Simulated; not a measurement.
# Bi2Rb2Eu2, PBE +U with spin-orbit coupling: a self-consistent calculation at fixed positions

Program: an electronic-structure code (development build), plane waves with its own PAW datasets. The cell is a known structure type with other elements put in, then strained and with its atoms displaced. It was generated, and needn't be a real material.

## Input

Lengths are in Å, energies in eV and positions fractional. Keys for the starting density, mixing and convergence are left out.

```yaml
crystal:
  lattice:
    - [5.218108, 0.041162, -0.056646]
    - [-2.573407, 4.518541, 0.122495]
    - [-0.094534, 0.181472, 8.824035]
  atoms:
    - { symbol: Bi, position: [0.312406, 0.642865, 0.251748] }
    - { symbol: Bi, position: [0.675367, 0.333684, 0.746279] }
    - { symbol: Rb, position: [0.329213, 0.653474, 0.748946] }
    - { symbol: Rb, position: [0.683516, 0.354814, 0.255888] }
    - { symbol: Eu, position: [0.984253, 0.001455, 0.000996], spin: 7, spin_axis: [-0.01071, 0.02056, 0.99973] }
    - { symbol: Eu, position: [0.995951, 0.005473, 0.498474], spin: -7, spin_axis: [-0.01071, 0.02056, 0.99973] }
kpoints:
  mp_grid: { grid: [4, 4, 2], shift: [0.5, 0.0, 0.0] }
magnetization:
  noncollinear: true
  spin_orbit: true
scf:
  occupations: { method: fermi_dirac, width: 0.0559 }
hamiltonian:
  pseudopotentials: { kind: paw_fr }
  xc: pbe
  hubbard:
    projectors: all-electron-ortho-atomic
    sites: [{ species: Eu, l: f, u_eff: 2.2 }]
basis:
  ecutwfc: 420
```

## Result

- Free energy: -48963.8021 eV per cell, -8160.6337 eV per atom (its zero depends on the PAW datasets)
- Energy extrapolated to zero smearing: -48963.7977 eV per cell
- Valence electrons: 82
- k-points at the start of the run: 32
- Spin: spinor wavefunctions
- Total spin moment of the cell: about (0.0, 0.0, 0.0) μB

Electrons near each atom are the smooth valence density's integral over a sphere (radii in Å: Bi 1.40, Rb 1.40, Eu 1.40). The spheres may overlap, only waves up to 11 Å⁻¹ are summed, and the values aren't ionic charges. The spin moments are the program's own, under a smooth weight round each atom that overlaps its neighbours', so an atom can show some of a neighbour's spin and they needn't add up to the total.

| Atom | Electrons | Spin moment (x, y, z), μB |
|---|---|---|
| Bi 1 | 13.08 | 0.00, 0.00, 0.00 |
| Bi 2 | 13.07 | 0.00, 0.00, 0.00 |
| Rb 3 | 7.63 | 0.00, 0.00, 0.00 |
| Rb 4 | 7.64 | 0.00, 0.00, 0.00 |
| Eu 5 | 14.78 | 0.28, -0.65, 6.49 |
| Eu 6 | 14.79 | -0.28, 0.65, -6.49 |

Eigenvalues of the Hubbard occupation matrices (spin and orbital together):

- Eu 5 4f: 0.00 0.00 0.00 0.00 0.00 0.00 0.00 0.99 0.99 0.99 0.99 1.00 1.00 1.00
- Eu 6 4f: 0.00 0.00 0.00 0.00 0.00 0.00 0.00 0.99 0.99 0.99 0.99 1.00 1.00 1.00

Long-wave Fourier components of the smooth valence density, as its integral over the cell times exp(-iG·r), in electrons:

| h k l | d, Å | Re | Im |
|---|---|---|---|
| 0 0 1 | 8.817 | -0.83 | -0.24 |
| 1 0 0 | 4.555 | 10.8 | 1.45 |
| 0 1 0 | 4.536 | 5.76 | -1.30 |
| 1 -1 0 | 4.490 | 8.30 | 2.62 |
| 0 0 2 | 4.408 | -9.11 | 0.17 |
| 0 1 1 | 4.103 | 8.59 | 1.89 |
| 1 -1 -1 | 4.067 | -7.74 | 1.53 |
| 1 0 1 | 4.049 | -8.69 | -0.70 |
| 1 0 -1 | 4.044 | 9.07 | 1.93 |
| 0 1 -1 | 3.967 | -7.68 | -0.73 |
| 1 -1 1 | 3.939 | 8.04 | 0.14 |
| 0 1 2 | 3.229 | 35.5 | 0.09 |
| 1 -1 -2 | 3.210 | 33.6 | 1.28 |
| 1 0 2 | 3.170 | 31.4 | 1.47 |

This state isn't known to be the ground state.
